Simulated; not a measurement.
# Co4As4, PBE with spin-orbit coupling: a self-consistent calculation at fixed positions

Program: an electronic-structure code (development build), plane waves with its own PAW datasets. The cell is a known structure type with other elements put in, at an estimated volume. It was generated, and needn't be a real material.

## Input

Lengths are in Å, energies in eV and positions fractional. Keys for the starting density, mixing and convergence are left out.

```yaml
crystal:
  lattice:
    - [1.898111, 3.28762, 5.329453]
    - [-1.898111, 3.28762, 0.0]
    - [1.898111, 3.28762, -5.329453]
  atoms:
    - { symbol: Co, position: [0.0, 0.0, 0.0], spin: 3, spin_axis: [0.29009, 0.50244, -0.81449] }
    - { symbol: Co, position: [0.5, 0.0, 0.5], spin: 3, spin_axis: [0.29009, 0.50244, -0.81449] }
    - { symbol: Co, position: [0.25, 0.0, 0.75], spin: 3, spin_axis: [0.29009, 0.50244, -0.81449] }
    - { symbol: Co, position: [0.75, 0.0, 0.25], spin: 3, spin_axis: [0.29009, 0.50244, -0.81449] }
    - { symbol: As, position: [0.291665, 0.33334, 0.041665] }
    - { symbol: As, position: [0.791665, 0.33334, 0.541665] }
    - { symbol: As, position: [0.20833, 0.66667, 0.45833] }
    - { symbol: As, position: [0.70833, 0.66667, 0.95833] }
kpoints:
  mp_grid: { grid: [3, 6, 3], shift: [0.5, 0.0, 0.5] }
magnetization:
  noncollinear: true
  spin_orbit: true
scf:
  occupations: { method: fermi_dirac }
hamiltonian:
  pseudopotentials: { kind: paw_fr }
  xc: pbe
basis:
  ecutwfc: 420
```

## Result

- Free energy: -39931.1800 eV per cell, -4991.3975 eV per atom (its zero depends on the PAW datasets)
- Energy extrapolated to zero smearing: -39931.0364 eV per cell
- Valence electrons: 128
- k-points at the start of the run: 28
- Spin: spinor wavefunctions, with every site's spin moment under 0.01 μB

Electrons near each atom are the smooth valence density's integral over a sphere (radii in Å: Co 1.39, As 1.40). The spheres may overlap, only waves up to 11 Å⁻¹ are summed, and the values aren't ionic charges.

| Atom | Electrons |
|---|---|
| Co 1 | 16.67 |
| Co 2 | 16.67 |
| Co 3 | 16.67 |
| Co 4 | 16.67 |
| As 5 | 14.04 |
| As 6 | 14.04 |
| As 7 | 14.04 |
| As 8 | 14.04 |

Long-wave Fourier components of the smooth valence density, as the integral over the cell of the density times exp(-iG·r), in electrons:

| h k l | d, Å | Re | Im |
|---|---|---|---|
| 0 1 0 | 3.288 | 31.4 | 0.00 |
| 1 0 1 | 3.288 | 31.4 | 0.00 |
| 1 1 1 | 3.288 | 31.4 | 0.00 |
| 1 1 -1 | 2.798 | -32.9 | 0.00 |
| 1 -1 -1 | 2.798 | 32.9 | 0.00 |
| 0 0 2 | 2.798 | 32.9 | 0.00 |
| 2 0 0 | 2.798 | -32.9 | 0.00 |
| 0 1 2 | 2.798 | -32.9 | 0.00 |
| 2 1 0 | 2.798 | 32.9 | 0.00 |
| 2 0 -2 | 2.665 | 10.4 | 0.00 |
| 2 1 -2 | 2.070 | 54.1 | 0.00 |
| 2 -1 -2 | 2.070 | 54.1 | 0.00 |
| 1 0 -3 | 2.070 | 54.1 | 0.00 |
| 3 0 -1 | 2.070 | 54.1 | 0.00 |

This state isn't known to be the ground state.
